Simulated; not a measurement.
# Li4Yb2Cu4, r2SCAN: a self-consistent calculation at fixed positions

Program: an electronic-structure code (development build), plane waves with its own PAW datasets. The cell is a known structure type with other elements put in, at an estimated volume. It was generated, and needn't be a real material.

## Input

Lengths are in Å, energies in eV and positions fractional. Keys for the starting density, mixing and convergence are left out.

```yaml
crystal:
  lattice:
    - [0.0, 6.73849931, 0.0]
    - [3.89047637, 0.0, 0.0]
    - [0.0, 0.0, 6.55672718]
  atoms:
    - { symbol: Li, position: [0.33335, 0.99995, 0.26], spin: 0.0 }
    - { symbol: Li, position: [0.83335, 0.49995, 0.26], spin: 0.0 }
    - { symbol: Li, position: [0.16665, 0.50005, 0.74], spin: 0.0 }
    - { symbol: Li, position: [0.66665, 5.0e-05, 0.74], spin: 0.0 }
    - { symbol: Yb, position: [0.0, 0.0, 0.0], spin: 1.0 }
    - { symbol: Yb, position: [0.5, 0.5, 0.0], spin: 1.0 }
    - { symbol: Cu, position: [0.33335, 0.99995, 0.62], spin: 1.0 }
    - { symbol: Cu, position: [0.83335, 0.49995, 0.62], spin: 1.0 }
    - { symbol: Cu, position: [0.16665, 0.50005, 0.38], spin: 1.0 }
    - { symbol: Cu, position: [0.66665, 5.0e-05, 0.38], spin: 1.0 }
kpoints:
  mp_grid: { grid: [3, 5, 3], shift: [0.0, 0.5, 0.5] }
magnetization:
  spin_polarized: true
scf:
  occupations: { method: gaussian, width: 0.0774 }
hamiltonian:
  pseudopotentials: { kind: paw }
  xc: r2scan
basis:
  ecutwfc: 500
```

## Result

- Free energy: -54953.2254 eV per cell, -5495.3225 eV per atom (its zero depends on the PAW datasets)
- Energy extrapolated to zero smearing: -54953.2171 eV per cell
- Valence electrons: 136
- k-points at the start of the run: 23
- Spin: collinear, with every site's spin moment under 0.01 μB

Electrons near each atom are the smooth valence density's integral over a sphere (radii in Å: Li 1.40, Yb 1.40, Cu 1.40). The spheres may overlap, only waves up to 11 Å⁻¹ are summed, and the values aren't ionic charges.

| Atom | Electrons |
|---|---|
| Li 1 | 3.08 |
| Li 2 | 3.08 |
| Li 3 | 3.08 |
| Li 4 | 3.08 |
| Yb 5 | 21.99 |
| Yb 6 | 21.99 |
| Cu 7 | 18.42 |
| Cu 8 | 18.42 |
| Cu 9 | 18.42 |
| Cu 10 | 18.42 |

Long-wave Fourier components of the smooth valence density, as its integral over the cell times exp(-iG·r), in electrons:

| h k l | d, Å | Re | Im |
|---|---|---|---|
| 0 0 1 | 6.557 | -9.35 | 0.00 |
| 1 1 0 | 3.369 | 0.40 | 0.00 |
| 1 -1 0 | 3.369 | 0.36 | 0.00 |
| 2 0 0 | 3.369 | 0.38 | 0.00 |
| 0 0 2 | 3.278 | 30.6 | 0.00 |
| 1 1 1 | 2.997 | 82.5 | 0.00 |
| 1 1 -1 | 2.997 | 25.8 | 0.00 |
| 1 -1 1 | 2.997 | 82.6 | 0.00 |
| 1 -1 -1 | 2.997 | 25.8 | 0.00 |
| 2 0 1 | 2.997 | 25.8 | 0.00 |
| 2 0 -1 | 2.997 | 82.6 | 0.00 |
| 1 1 2 | 2.350 | -13.6 | 0.00 |
| 1 1 -2 | 2.350 | 72.7 | 0.00 |
| 1 -1 2 | 2.350 | -13.5 | 0.00 |

This state isn't known to be the ground state.
